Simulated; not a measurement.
# LaB6, PBE: a self-consistent calculation at fixed positions

Program: an electronic-structure code (development build), plane waves with its own PAW datasets. The cell matches entry 1000055 of the Crystallography Open Database, at 0.978 times its volume per atom.

## Input

Lengths are in Å, energies in eV and positions fractional. Keys for the starting density, mixing and convergence are left out.

```yaml
crystal:
  lattice:
    - [4.12664, 0.0, 0.0]
    - [0.0, 4.12664, 0.0]
    - [0.0, 0.0, 4.12664]
  atoms:
    - { symbol: La, position: [0.0, 0.0, 0.0] }
    - { symbol: B, position: [0.5, 0.5, 0.2021] }
    - { symbol: B, position: [0.5, 0.5, 0.7979] }
    - { symbol: B, position: [0.2021, 0.5, 0.5] }
    - { symbol: B, position: [0.7979, 0.5, 0.5] }
    - { symbol: B, position: [0.5, 0.2021, 0.5] }
    - { symbol: B, position: [0.5, 0.7979, 0.5] }
kpoints:
  mp_grid: { grid: [4, 4, 4], shift: [0.5, 0.5, 0.5] }
magnetization:
  spin_polarized: false
scf:
  occupations: { method: fermi_dirac }
  lower_state_search: "off"
hamiltonian:
  pseudopotentials: { kind: paw }
  xc: pbe
basis:
  ecutwfc: 420
```

## Result

- Free energy: -7189.4834 eV per cell, -1027.0691 eV per atom (its zero depends on the PAW datasets)
- Energy extrapolated to zero smearing: -7189.4541 eV per cell
- Valence electrons: 29
- k-points at the start of the run: 4
- Spin: not polarised

Electrons near each atom are the smooth valence density's integral over a sphere (radii in Å: La 1.40, B 1.15). The spheres may overlap, only waves up to 11 Å⁻¹ are summed, and the values aren't ionic charges.

| Atom | Electrons |
|---|---|
| La 1 | 8.22 |
| B 2 | 3.65 |
| B 3 | 3.65 |
| B 4 | 3.65 |
| B 5 | 3.65 |
| B 6 | 3.65 |
| B 7 | 3.65 |

Long-wave Fourier components of the smooth valence density, as its integral over the cell times exp(-iG·r), in electrons:

| h k l | d, Å | Re | Im |
|---|---|---|---|
| 0 0 1 | 4.127 | -0.78 | 0.00 |
| 0 1 0 | 4.127 | -0.78 | 0.00 |
| 1 0 0 | 4.127 | -0.78 | 0.00 |
| 0 1 1 | 2.918 | 4.89 | 0.00 |
| 0 1 -1 | 2.918 | 4.89 | 0.00 |
| 1 0 1 | 2.918 | 4.89 | 0.00 |
| 1 0 -1 | 2.918 | 4.89 | 0.00 |
| 1 1 0 | 2.918 | 4.89 | 0.00 |
| 1 -1 0 | 2.918 | 4.89 | 0.00 |
| 1 1 1 | 2.382 | 4.19 | 0.00 |
| 1 1 -1 | 2.382 | 4.19 | 0.00 |
| 1 -1 1 | 2.382 | 4.19 | 0.00 |
| 1 -1 -1 | 2.382 | 4.19 | 0.00 |
| 0 0 2 | 2.063 | 3.05 | 0.00 |

This state isn't known to be the ground state.
